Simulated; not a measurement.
# Na2Zn8As6, r2SCAN: a self-consistent calculation at fixed positions

Program: an electronic-structure code (development build), plane waves with its own PAW datasets. The cell is a slab in vacuum. It was generated, and needn't be a real material.

## Input

Lengths are in Å, energies in eV and positions fractional. Keys for the starting density, mixing and convergence are left out.

```yaml
crystal:
  lattice:
    - [4.053338, 0.0, 0.0]
    - [-1.751348, 10.992758, 0.0]
    - [0.0, 0.0, 19.728736]
  atoms:
    - { symbol: Na, position: [0.74081, 0.493961, 0.096687] }
    - { symbol: Na, position: [0.171598, 0.449543, 0.272744] }
    - { symbol: Zn, position: [0.210346, 0.253809, 0.003523] }
    - { symbol: Zn, position: [0.57162, 0.226663, 0.204849] }
    - { symbol: Zn, position: [0.365918, 0.703098, 0.170809] }
    - { symbol: Zn, position: [0.829641, 0.676208, 0.335399] }
    - { symbol: Zn, position: [0.409643, 0.881486, 0.063604] }
    - { symbol: Zn, position: [0.928986, 0.861277, 0.234882] }
    - { symbol: Zn, position: [0.043635, 0.072265, 0.140193] }
    - { symbol: Zn, position: [0.559652, 0.051997, 0.31723] }
    - { symbol: As, position: [0.350953, 0.684694, 0.047999] }
    - { symbol: As, position: [0.852519, 0.633877, 0.216342] }
    - { symbol: As, position: [0.160361, 0.291341, 0.142624] }
    - { symbol: As, position: [0.636078, 0.265218, 0.325385] }
    - { symbol: As, position: [0.979663, 0.005195, 0.001403] }
    - { symbol: As, position: [0.53095, 0.940061, 0.187245] }
kpoints:
  mp_grid: { grid: [5, 2, 1], shift: [0.5, 0.0, 0.0] }
magnetization:
  spin_polarized: false
scf:
  occupations: { method: fermi_dirac, width: 0.0497 }
  lower_state_search: "off"
hamiltonian:
  pseudopotentials: { kind: paw }
  xc: r2scan
basis:
  ecutwfc: 500
```

## Result

- Free energy: -58765.8048 eV per cell, -3672.8628 eV per atom (its zero depends on the PAW datasets)
- Energy extrapolated to zero smearing: -58765.7718 eV per cell
- Valence electrons: 204
- k-points at the start of the run: 6
- Spin: not polarised

Electrons near each atom are the smooth valence density's integral over a sphere (radii in Å: Na 1.40, Zn 1.40, As 1.40). The spheres may overlap, only waves up to 11 Å⁻¹ are summed, and the values aren't ionic charges.

| Atom | Electrons |
|---|---|
| Na 1 | 8.24 |
| Na 2 | 8.24 |
| Zn 3 | 10.82 |
| Zn 4 | 11.38 |
| Zn 5 | 11.55 |
| Zn 6 | 10.98 |
| Zn 7 | 11.38 |
| Zn 8 | 11.40 |
| Zn 9 | 11.17 |
| Zn 10 | 10.98 |
| As 11 | 14.05 |
| As 12 | 14.35 |
| As 13 | 14.18 |
| As 14 | 13.93 |
| As 15 | 13.73 |
| As 16 | 14.38 |

Long-wave Fourier components of the smooth valence density, as its integral over the cell times exp(-iG·r), in electrons:

| h k l | d, Å | Re | Im |
|---|---|---|---|
| 0 0 1 | 19.729 | 75.9 | -140 |
| 0 1 0 | 10.993 | 20.8 | 3.84 |
| 0 0 2 | 9.864 | -36.8 | -51.9 |
| 0 1 1 | 9.603 | 20.9 | -0.88 |
| 0 1 -1 | 9.603 | 11.7 | 13.2 |
| 0 1 2 | 7.342 | 19.6 | -7.70 |
| 0 1 -2 | 7.342 | -5.04 | 4.45 |
| 0 0 3 | 6.576 | 8.21 | 5.86 |
| 0 1 3 | 5.644 | 5.14 | -5.69 |
| 0 1 -3 | 5.644 | 2.09 | -10.0 |
| 0 2 0 | 5.496 | -19.9 | -11.1 |
| 0 2 1 | 5.295 | -8.79 | 19.1 |
| 0 2 -1 | 5.295 | 7.46 | -14.3 |
| 0 0 4 | 4.932 | 14.0 | -9.52 |

This state isn't known to be the ground state.
